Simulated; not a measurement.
# BiKS2, a composed functional: a self-consistent calculation at fixed positions

Program: an electronic-structure code (development build), plane waves with its own PAW datasets. The cell is a known structure type with other elements put in, at an estimated volume, with no exact symmetry. It was generated, and needn't be a real material.

## Input

Lengths are in Å, energies in eV and positions fractional. Keys for the starting density, mixing and convergence are left out.

```yaml
crystal:
  lattice:
    - [4.11717932, -0.00174205, 0.0015855]
    - [-2.0600979, 3.56937134, -0.00052884]
    - [-2.0562385, 1.19091669, 7.42388717]
  atoms:
    - { symbol: Bi, position: [0.467749, 0.448422, 0.499308] }
    - { symbol: K, position: [0.9855, 0.989858, 0.997612] }
    - { symbol: S, position: [0.245727, 0.78125, 0.704947] }
    - { symbol: S, position: [0.764273, 0.252934, 0.286658] }
kpoints:
  mp_grid: { grid: [5, 5, 3], shift: [0.0, 0.5, 0.0] }
magnetization:
  spin_polarized: false
scf:
  occupations: { method: fermi_dirac }
  lower_state_search: "off"
hamiltonian:
  pseudopotentials: { kind: paw }
  xc: { exchange: { slater: 0.41, b88: 0.59 }, correlation: pbe }
basis:
  ecutwfc: 420
```

## Result

- Free energy: -15541.0147 eV per cell, -3885.2537 eV per atom (its zero depends on the PAW datasets)
- Energy extrapolated to zero smearing: -15541.0147 eV per cell
- Valence electrons: 36
- k-points at the start of the run: 38
- Spin: not polarised

Electrons near each atom are the smooth valence density's integral over a sphere (radii in Å: Bi 1.40, K 1.40, S 1.32). The spheres may overlap, only waves up to 11 Å⁻¹ are summed, and the values aren't ionic charges.

| Atom | Electrons |
|---|---|
| Bi 1 | 12.65 |
| K 2 | 7.84 |
| S 3 | 5.26 |
| S 4 | 5.23 |

Long-wave Fourier components of the smooth valence density, as the integral over the cell of the density times exp(-iG·r), in electrons:

| h k l | d, Å | Re | Im |
|---|---|---|---|
| 0 0 1 | 7.425 | -7.96 | -0.02 |
| 0 0 2 | 3.712 | 9.14 | -0.07 |
| 0 1 0 | 3.523 | -2.27 | -2.51 |
| 1 -1 -1 | 3.522 | -2.53 | 1.21 |
| 1 0 0 | 3.521 | -2.78 | -1.27 |
| 0 1 1 | 3.398 | 7.64 | 3.80 |
| 1 -1 0 | 3.398 | 8.02 | -1.40 |
| 1 0 -1 | 3.395 | 7.96 | 2.52 |
| 0 1 -1 | 3.004 | 17.4 | 1.98 |
| 1 0 1 | 3.003 | 17.7 | 2.09 |
| 1 -1 -2 | 3.003 | 17.8 | -0.89 |
| 1 -1 1 | 2.785 | -0.72 | 1.22 |
| 0 1 2 | 2.785 | -0.31 | -2.03 |
| 1 0 -2 | 2.782 | -0.43 | -1.27 |

This state isn't known to be the ground state.
